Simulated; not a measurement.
# AgTmO2, r2SCAN +U: a self-consistent calculation at fixed positions

Program: an electronic-structure code (development build), plane waves with its own PAW datasets. The cell is a known structure type with other elements put in, then strained and with its atoms displaced. It was generated, and needn't be a real material.

## Input

Lengths are in Å, energies in eV and positions fractional. Keys for the starting density, mixing and convergence are left out.

```yaml
crystal:
  lattice:
    - [3.401097, -0.009429, 0.001831]
    - [-1.708714, 2.964409, 0.01364]
    - [-1.699975, 1.021537, 6.151705]
  atoms:
    - { symbol: Ag, position: [0.01345, 0.997752, 0.003611] }
    - { symbol: Tm, position: [0.518912, 0.495636, 0.504635], spin: 2.0 }
    - { symbol: O, position: [0.106277, 0.868796, 0.320451] }
    - { symbol: O, position: [0.879298, 0.08998, 0.681838] }
kpoints:
  mp_grid: { grid: [6, 6, 3], shift: [0.5, 0.5, 0.0] }
magnetization:
  spin_polarized: true
scf:
  occupations: { method: fermi_dirac }
hamiltonian:
  pseudopotentials: { kind: paw }
  xc: r2scan
  hubbard:
    projectors: all-electron-ortho-atomic
    sites:
      - { species: Tm, l: f, u_eff: 6.08 }
      - { species: O, l: p, u_eff: 5.68 }
    v: [{ species: [Tm, O], l: [f, p], v: 0.48, r_cut: 2.641 }]
basis:
  ecutwfc: 500
```

## Result

- Free energy: -21663.6626 eV per cell, -5415.9156 eV per atom (its zero depends on the PAW datasets)
- Energy extrapolated to zero smearing: -21663.6626 eV per cell
- Valence electrons: 54
- k-points at the start of the run: 54
- Spin: collinear
- Total spin moment of the cell: about 2.0 μB

Electrons near each atom are the smooth valence density's integral over a sphere (radii in Å: Ag 1.40, Tm 1.40, O 0.95). The spheres may overlap, only waves up to 11 Å⁻¹ are summed, and the values aren't ionic charges. The spin moments are the program's own, from other spheres that don't overlap.

| Atom | Electrons | Spin moment, μB |
|---|---|---|
| Ag 1 | 18.33 | 0.00 |
| Tm 2 | 20.80 | 1.98 |
| O 3 | 5.87 | 0.00 |
| O 4 | 5.87 | 0.00 |

Long-wave Fourier components of the smooth valence density, as its integral over the cell times exp(-iG·r), in electrons:

| h k l | d, Å | Re | Im |
|---|---|---|---|
| 0 0 1 | 6.147 | -8.16 | 0.23 |
| 0 0 2 | 3.074 | 22.7 | -1.42 |
| 1 -1 -1 | 2.921 | 4.58 | 0.27 |
| 0 1 0 | 2.918 | 3.94 | 0.65 |
| 1 0 0 | 2.908 | 3.92 | 1.09 |
| 0 1 1 | 2.826 | 29.3 | 0.15 |
| 1 -1 0 | 2.812 | 28.2 | -3.48 |
| 1 0 -1 | 2.798 | 29.2 | -1.94 |
| 1 -1 -2 | 2.493 | 17.7 | -1.31 |
| 1 0 1 | 2.487 | 17.1 | -3.47 |
| 0 1 -1 | 2.479 | 17.4 | 0.18 |
| 0 1 2 | 2.320 | -10.4 | -0.76 |
| 1 -1 1 | 2.302 | -10.0 | 1.72 |
| 1 0 -2 | 2.293 | -10.3 | -0.06 |

This state isn't known to be the ground state. An open f shell has many self-consistent states, and a run often ends in a higher one.
